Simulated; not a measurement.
# HoBaFe2O5, PBE: a self-consistent calculation at fixed positions

Program: an electronic-structure code (development build), plane waves with its own PAW datasets. The cell is strained, with displaced atoms. It was generated, and needn't be a real material.

## Input

Lengths are in Å, energies in eV and positions fractional. Keys for the starting density, mixing and convergence are left out.

```yaml
crystal:
  lattice:
    - [3.86276, 0.055553, 0.059892]
    - [0.055488, 3.786609, 0.034144]
    - [0.115379, 0.065854, 7.263582]
  atoms:
    - { symbol: Ho, position: [0.986724, 0.000744, 0.482316] }
    - { symbol: Ba, position: [0.923896, 0.956854, 0.990069] }
    - { symbol: Fe, position: [0.492847, 0.509819, 0.261432] }
    - { symbol: Fe, position: [0.499435, 0.438896, 0.751225] }
    - { symbol: O, position: [0.486568, 0.450885, 0.969776] }
    - { symbol: O, position: [0.490273, 0.081069, 0.308722] }
    - { symbol: O, position: [0.46201, 0.003089, 0.680717] }
    - { symbol: O, position: [0.052178, 0.46779, 0.31728] }
    - { symbol: O, position: [0.987076, 0.481421, 0.685683] }
kpoints:
  mp_grid: { grid: [5, 5, 3], shift: [0.5, 0.5, 0.0] }
magnetization:
  spin_polarized: false
scf:
  occupations: { method: fermi_dirac }
  lower_state_search: "off"
hamiltonian:
  pseudopotentials: { kind: paw }
  xc: pbe
basis:
  ecutwfc: 420
```

## Result

- Free energy: -29066.8556 eV per cell, -3229.6506 eV per atom (its zero depends on the PAW datasets)
- Energy extrapolated to zero smearing: -29066.4356 eV per cell
- Valence electrons: 93
- k-points at the start of the run: 38
- Spin: not polarised

Electrons near each atom are the smooth valence density's integral over a sphere (radii in Å: Ho 1.40, Ba 1.40, Fe 1.40, O 0.95). The spheres may overlap, only waves up to 11 Å⁻¹ are summed, and the values aren't ionic charges.

| Atom | Electrons |
|---|---|
| Ho 1 | 19.20 |
| Ba 2 | 7.50 |
| Fe 3 | 17.08 |
| Fe 4 | 17.61 |
| O 5 | 5.87 |
| O 6 | 5.82 |
| O 7 | 5.72 |
| O 8 | 5.78 |
| O 9 | 5.67 |

Long-wave Fourier components of the smooth valence density, as its integral over the cell times exp(-iG·r), in electrons:

| h k l | d, Å | Re | Im |
|---|---|---|---|
| 0 0 1 | 7.260 | -15.4 | -0.60 |
| 1 0 0 | 3.860 | -10.5 | -0.10 |
| 0 1 0 | 3.785 | -9.42 | -8.37 |
| 0 0 2 | 3.630 | -14.3 | 7.42 |
| 1 0 1 | 3.453 | -16.3 | -0.30 |
| 0 1 1 | 3.381 | -11.0 | 0.15 |
| 1 0 -1 | 3.365 | -13.3 | 3.18 |
| 0 1 -1 | 3.333 | -16.9 | 2.11 |
| 1 1 0 | 2.742 | 23.2 | 9.09 |
| 1 0 2 | 2.686 | 32.6 | 3.98 |
| 1 -1 0 | 2.665 | 24.2 | -3.13 |
| 0 1 2 | 2.643 | 33.2 | 4.34 |
| 1 0 -2 | 2.604 | 30.8 | 3.72 |
| 0 1 -2 | 2.597 | 28.9 | 5.99 |

This state isn't known to be the ground state.
